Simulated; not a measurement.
# Sc9Cd4, r2SCAN: a self-consistent calculation at fixed positions

Program: an electronic-structure code (development build), plane waves with its own PAW datasets. The cell is a known structure type with other elements put in, at an estimated volume. It was generated, and needn't be a real material.

## Input

Lengths are in Å, energies in eV and positions fractional. Keys for the starting density, mixing and convergence are left out.

```yaml
crystal:
  lattice:
    - [0.0, 5.390838, 0.0]
    - [-9.502029, -2.695419, 6.198229]
    - [1.974592, 0.0, 6.198229]
  atoms:
    - { symbol: Sc, position: [0.7674, 0.5348, 0.8432] }
    - { symbol: Sc, position: [0.2326, 0.4652, 0.1568] }
    - { symbol: Cd, position: [0.8495, 0.699, 0.214] }
    - { symbol: Cd, position: [0.1505, 0.301, 0.786] }
    - { symbol: Sc, position: [0.9137, 0.8274, 0.6416] }
    - { symbol: Sc, position: [0.0863, 0.1726, 0.3584] }
    - { symbol: Sc, position: [0.5436, 0.0872, 0.6738] }
    - { symbol: Sc, position: [0.4564, 0.9128, 0.3262] }
    - { symbol: Cd, position: [0.6147, 0.2294, 0.0642] }
    - { symbol: Cd, position: [0.3853, 0.7706, 0.9358] }
    - { symbol: Sc, position: [0.692, 0.384, 0.472] }
    - { symbol: Sc, position: [0.308, 0.616, 0.528] }
    - { symbol: Sc, position: [0.0, 0.0, 0.0] }
kpoints:
  mp_grid: { grid: [4, 2, 3], shift: [0.0, 0.0, 0.5] }
magnetization:
  spin_polarized: false
scf:
  occupations: { method: gaussian, width: 0.1011 }
  lower_state_search: "off"
hamiltonian:
  pseudopotentials: { kind: paw }
  xc: r2scan
basis:
  ecutwfc: 500
```

## Result

- Free energy: -52334.9458 eV per cell, -4025.7651 eV per atom (its zero depends on the PAW datasets)
- Energy extrapolated to zero smearing: -52334.8877 eV per cell
- Valence electrons: 179
- k-points at the start of the run: 14
- Spin: not polarised

Electrons near each atom are the smooth valence density's integral over a sphere (radii in Å: Sc 1.40, Cd 1.40). The spheres may overlap, only waves up to 11 Å⁻¹ are summed, and the values aren't ionic charges.

| Atom | Electrons |
|---|---|
| Sc 1 | 9.26 |
| Sc 2 | 9.26 |
| Cd 3 | 18.63 |
| Cd 4 | 18.63 |
| Sc 5 | 9.22 |
| Sc 6 | 9.22 |
| Sc 7 | 9.23 |
| Sc 8 | 9.23 |
| Cd 9 | 18.63 |
| Cd 10 | 18.63 |
| Sc 11 | 9.23 |
| Sc 12 | 9.23 |
| Sc 13 | 9.22 |

Long-wave Fourier components of the smooth valence density, as its integral over the cell times exp(-iG·r), in electrons:

| h k l | d, Å | Re | Im |
|---|---|---|---|
| 0 1 0 | 10.935 | -5.13 | 0.00 |
| 0 0 1 | 6.270 | 22.1 | 0.00 |
| 0 1 1 | 6.198 | 11.4 | 0.00 |
| 0 2 0 | 5.468 | -36.8 | 0.00 |
| 1 0 0 | 5.234 | -3.18 | 0.00 |
| 1 -1 0 | 5.234 | -3.18 | 0.00 |
| 0 1 -1 | 4.905 | -7.53 | 0.00 |
| 0 2 1 | 4.803 | -30.4 | 0.00 |
| 1 1 0 | 4.335 | -7.67 | 0.00 |
| 1 -2 0 | 4.335 | -7.67 | 0.00 |
| 1 0 1 | 4.150 | 8.07 | 0.00 |
| 1 -1 -1 | 4.150 | 8.07 | 0.00 |
| 1 0 -1 | 3.898 | -18.7 | 0.00 |
| 1 -1 1 | 3.898 | -18.7 | 0.00 |

This state isn't known to be the ground state.
